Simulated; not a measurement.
# O6NbLaBa2, PBEsol: a self-consistent calculation at fixed positions

Program: an electronic-structure code (development build), plane waves with its own PAW datasets. The cell is strained, with displaced atoms. It was generated, and needn't be a real material.

## Input

Lengths are in Å, energies in eV and positions fractional. Keys for the starting density, mixing and convergence are left out.

```yaml
crystal:
  lattice:
    - [2.870484, 3.092102, 4.468569]
    - [2.931766, -2.923808, 4.306028]
    - [2.930743, 2.861991, -4.313453]
  atoms:
    - { symbol: O, position: [0.233268, 0.601046, 0.308968] }
    - { symbol: O, position: [0.764438, 0.378036, 0.684405] }
    - { symbol: Nb, position: [0.503225, 0.526694, 0.012536] }
    - { symbol: La, position: [0.983349, 0.527168, 0.50399] }
    - { symbol: Ba, position: [0.759712, 0.98552, 0.218454] }
    - { symbol: Ba, position: [0.204205, 0.012205, 0.773185] }
    - { symbol: O, position: [0.272802, 0.99582, 0.210015] }
    - { symbol: O, position: [0.267903, 0.53574, 0.750326] }
    - { symbol: O, position: [0.798869, 0.02328, 0.791535] }
    - { symbol: O, position: [0.78784, 0.405135, 0.177041] }
kpoints:
  mp_grid: { grid: [4, 4, 4], shift: [0.5, 0.0, 0.5] }
magnetization:
  spin_polarized: false
scf:
  occupations: { method: gaussian, width: 0.0164 }
  lower_state_search: "off"
hamiltonian:
  pseudopotentials: { kind: paw }
  xc: pbesol
basis:
  ecutwfc: 420
```

## Result

- Free energy: -25758.9875 eV per cell, -2575.8988 eV per atom (its zero depends on the PAW datasets)
- Energy extrapolated to zero smearing: -25758.9875 eV per cell
- Valence electrons: 80
- k-points at the start of the run: 32
- Spin: not polarised

Electrons near each atom are the smooth valence density's integral over a sphere (radii in Å: O 0.95, Nb 1.40, La 1.40, Ba 1.40). The spheres may overlap, only waves up to 11 Å⁻¹ are summed, and the values aren't ionic charges.

| Atom | Electrons |
|---|---|
| O 1 | 5.63 |
| O 2 | 5.64 |
| Nb 3 | 11.65 |
| La 4 | 8.71 |
| Ba 5 | 7.39 |
| Ba 6 | 7.50 |
| O 7 | 5.69 |
| O 8 | 5.68 |
| O 9 | 5.74 |
| O 10 | 5.75 |

Long-wave Fourier components of the smooth valence density, as its integral over the cell times exp(-iG·r), in electrons:

| h k l | d, Å | Re | Im |
|---|---|---|---|
| 1 0 0 | 5.085 | 2.59 | 0.86 |
| 0 0 1 | 4.890 | 5.50 | 0.08 |
| 1 1 0 | 4.857 | 15.2 | -1.17 |
| 0 1 -1 | 4.839 | -0.77 | -0.59 |
| 1 1 -1 | 4.386 | 14.7 | -8.15 |
| 0 1 0 | 4.239 | -11.0 | -0.31 |
| 1 0 1 | 4.154 | -13.6 | 4.43 |
| 1 0 -1 | 3.115 | -9.15 | -0.26 |
| 2 1 0 | 3.065 | -8.72 | 3.19 |
| 1 -1 1 | 3.004 | 8.34 | 4.81 |
| 1 2 -1 | 2.985 | -10.8 | -0.10 |
| 0 1 -2 | 2.970 | -7.64 | -0.94 |
| 1 1 1 | 2.931 | 6.43 | -0.10 |
| 2 1 -1 | 2.686 | -4.18 | 0.90 |

This state isn't known to be the ground state.
